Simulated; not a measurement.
# Gd4Ga4Pt4, a composed functional: a self-consistent calculation at fixed positions

Program: an electronic-structure code (development build), plane waves with its own PAW datasets. The cell is disordered. It was generated, and needn't be a real material.

## Input

Lengths are in Å, energies in eV and positions fractional. Keys for the starting density, mixing and convergence are left out.

```yaml
crystal:
  lattice:
    - [6.805822, 0.640969, 0.368844]
    - [0.013161, 6.712629, -0.444194]
    - [0.105793, -0.373457, 6.164738]
  atoms:
    - { symbol: Gd, position: [0.089728, 0.707839, 0.637087] }
    - { symbol: Gd, position: [0.851646, 0.157847, 0.857713] }
    - { symbol: Gd, position: [0.421509, 0.369282, 0.286822] }
    - { symbol: Gd, position: [0.544058, 0.556082, 0.780791] }
    - { symbol: Ga, position: [0.783668, 0.539622, 0.15378] }
    - { symbol: Ga, position: [0.205515, 0.689246, 0.097817] }
    - { symbol: Ga, position: [0.825941, 0.320867, 0.442952] }
    - { symbol: Ga, position: [0.88203, 0.885156, 0.183642] }
    - { symbol: Pt, position: [0.655358, 0.887039, 0.527031] }
    - { symbol: Pt, position: [0.440379, 0.957747, 0.043271] }
    - { symbol: Pt, position: [0.369578, 0.160584, 0.710244] }
    - { symbol: Pt, position: [0.137682, 0.069324, 0.393554] }
kpoints:
  mp_grid: { grid: [3, 3, 3], shift: [0.5, 0.0, 0.0] }
magnetization:
  spin_polarized: false
scf:
  occupations: { method: fermi_dirac }
  lower_state_search: standard
hamiltonian:
  pseudopotentials: { kind: paw }
  xc: { exchange: r2scan, correlation: pbe }
basis:
  ecutwfc: 500
```

## Result

- Free energy: -102650.7564 eV per cell, -8554.2297 eV per atom (its zero depends on the PAW datasets)
- Energy extrapolated to zero smearing: -102650.4987 eV per cell
- Valence electrons: 196
- k-points at the start of the run: 14
- Spin: not polarised

Electrons near each atom are the smooth valence density's integral over a sphere (radii in Å: Gd 1.40, Ga 1.40, Pt 1.40). The spheres may overlap, only waves up to 11 Å⁻¹ are summed, and the values aren't ionic charges.

| Atom | Electrons |
|---|---|
| Gd 1 | 15.78 |
| Gd 2 | 15.83 |
| Gd 3 | 15.87 |
| Gd 4 | 15.92 |
| Ga 5 | 12.12 |
| Ga 6 | 12.15 |
| Ga 7 | 12.12 |
| Ga 8 | 12.22 |
| Pt 9 | 16.90 |
| Pt 10 | 16.92 |
| Pt 11 | 16.95 |
| Pt 12 | 17.01 |

Long-wave Fourier components of the smooth valence density, as its integral over the cell times exp(-iG·r), in electrons:

| h k l | d, Å | Re | Im |
|---|---|---|---|
| 1 0 0 | 6.796 | -11.1 | 3.29 |
| 0 1 0 | 6.639 | 18.0 | 1.24 |
| 0 0 1 | 6.109 | -7.64 | -3.48 |
| 1 1 0 | 5.009 | 8.48 | 0.72 |
| 0 1 -1 | 4.827 | -7.66 | 9.37 |
| 1 0 1 | 4.730 | -10.3 | -12.2 |
| 1 -1 0 | 4.526 | 5.58 | -16.1 |
| 1 0 -1 | 4.378 | -9.34 | 11.2 |
| 0 1 1 | 4.224 | -1.19 | 13.5 |
| 1 1 -1 | 3.958 | 8.24 | -3.89 |
| 1 -1 1 | 3.913 | -24.9 | -8.22 |
| 1 1 1 | 3.794 | 8.14 | -1.09 |
| 1 -1 -1 | 3.412 | -6.06 | 11.3 |
| 2 0 0 | 3.398 | -2.50 | 17.7 |

This state isn't known to be the ground state.
